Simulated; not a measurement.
# Cr2Tl2As4S13, a composed functional: a self-consistent calculation at fixed positions

Program: an electronic-structure code (development build), plane waves with its own PAW datasets. The cell is a crystal's, with a point defect. It was generated, and needn't be a real material.

## Input

Lengths are in Å, energies in eV and positions fractional. Keys for the starting density, mixing and convergence are left out.

```yaml
crystal:
  lattice:
    - [4.077729, 4.600871, 0.120435]
    - [3.591188, -4.756626, 6.317566]
    - [5.19206, -5.002809, -6.366571]
  atoms:
    - { symbol: Cr, position: [0.488575, 0.775457, 0.72208], spin: 3.0 }
    - { symbol: Cr, position: [0.513664, 0.257366, 0.234111], spin: 3.0 }
    - { symbol: Tl, position: [0.10315, 0.695578, 0.219298], spin: 0.0 }
    - { symbol: Tl, position: [0.113074, 0.193903, 0.704177], spin: 0.0 }
    - { symbol: As, position: [0.028853, 0.716107, 0.62908], spin: 0.0 }
    - { symbol: As, position: [0.082029, 0.206572, 0.128428], spin: 0.0 }
    - { symbol: As, position: [0.663227, 0.926984, 0.024082], spin: 0.0 }
    - { symbol: As, position: [0.626046, 0.426436, 0.523799], spin: 0.0 }
    - { symbol: S, position: [0.826498, 0.868712, 0.619185], spin: 0.0 }
    - { symbol: S, position: [0.874233, 0.345029, 0.134808], spin: 0.0 }
    - { symbol: S, position: [0.528566, 0.976206, 0.19427], spin: 0.0 }
    - { symbol: S, position: [0.531736, 0.482745, 0.698954], spin: 0.0 }
    - { symbol: S, position: [0.499851, 0.541697, 0.326766], spin: 0.0 }
    - { symbol: S, position: [0.51148, 0.011428, 0.824558], spin: 0.0 }
    - { symbol: S, position: [0.145716, 0.120618, 0.328837], spin: 0.0 }
    - { symbol: S, position: [0.305484, 0.820557, 0.548858], spin: 0.0 }
    - { symbol: S, position: [0.329266, 0.345355, 0.032755], spin: 0.0 }
    - { symbol: S, position: [0.633243, 0.729338, 0.964783], spin: 0.0 }
    - { symbol: S, position: [0.642044, 0.188674, 0.500242], spin: 0.0 }
    - { symbol: S, position: [0.947456, 0.516546, 0.506829], spin: 0.0 }
    - { symbol: S, position: [0.965669, 0.001031, 0.016036], spin: 0.0 }
kpoints:
  mp_grid: { grid: [3, 2, 2], shift: [0.5, 0.0, 0.5] }
magnetization:
  spin_polarized: true
scf:
  occupations: { method: fermi_dirac }
hamiltonian:
  pseudopotentials: { kind: paw }
  xc:
    exchange: { pbe: { weight: 1.0, kappa: 0.579, mu: 0.212 } }
    correlation: pbesol
total_charge: 1
basis:
  ecutwfc: 420
```

## Result

- Free energy: -60759.0277 eV per cell, -2893.2870 eV per atom (its zero depends on the PAW datasets)
- Energy extrapolated to zero smearing: -60758.9373 eV per cell
- Valence electrons: 191
- k-points at the start of the run: 6
- Spin: collinear
- Total spin moment of the cell: about 5.1 μB

Electrons near each atom are the smooth valence density's integral over a sphere (radii in Å: Cr 1.40, Tl 1.40, As 1.40, S 1.32). The spheres may overlap, only waves up to 11 Å⁻¹ are summed, and the values aren't ionic charges. The spin moments are the program's own, from other spheres that don't overlap.

| Atom | Electrons | Spin moment, μB |
|---|---|---|
| Cr 1 | 13.66 | 2.06 |
| Cr 2 | 13.09 | 2.66 |
| Tl 3 | 11.09 | 0.00 |
| Tl 4 | 11.08 | 0.01 |
| As 5 | 15.10 | -0.02 |
| As 6 | 15.47 | 0.01 |
| As 7 | 15.95 | 0.01 |
| As 8 | 15.22 | 0.01 |
| S 9 | 5.66 | -0.05 |
| S 10 | 5.82 | -0.02 |
| S 11 | 5.61 | -0.02 |
| S 12 | 5.69 | -0.01 |
| S 13 | 5.21 | -0.06 |
| S 14 | 5.35 | -0.05 |
| S 15 | 5.37 | -0.03 |
| S 16 | 5.77 | -0.03 |
| S 17 | 5.45 | -0.02 |
| S 18 | 5.97 | -0.01 |
| S 19 | 5.33 | -0.03 |
| S 20 | 5.66 | -0.03 |
| S 21 | 5.90 | 0.00 |

Long-wave Fourier components of the smooth valence density, as its integral over the cell times exp(-iG·r), in electrons:

| h k l | d, Å | Re | Im |
|---|---|---|---|
| 0 0 1 | 9.607 | -5.01 | -4.15 |
| 0 1 0 | 8.619 | 7.76 | -1.68 |
| 0 1 1 | 6.485 | -0.63 | -5.63 |
| 0 1 -1 | 6.348 | 61.0 | -10.7 |
| 1 0 0 | 6.098 | -11.2 | 5.80 |
| 1 -1 0 | 5.287 | 8.13 | -0.16 |
| 1 0 -1 | 5.248 | 4.70 | 4.69 |
| 1 0 1 | 5.055 | -4.32 | -3.58 |
| 0 0 2 | 4.803 | -7.38 | -54.3 |
| 1 -1 -1 | 4.731 | 21.7 | 34.2 |
| 1 1 0 | 4.718 | -3.02 | -0.92 |
| 1 -1 1 | 4.539 | -1.26 | 43.9 |
| 0 2 0 | 4.310 | -31.9 | 6.10 |
| 1 1 -1 | 4.269 | -42.4 | 3.66 |

This state isn't known to be the ground state.
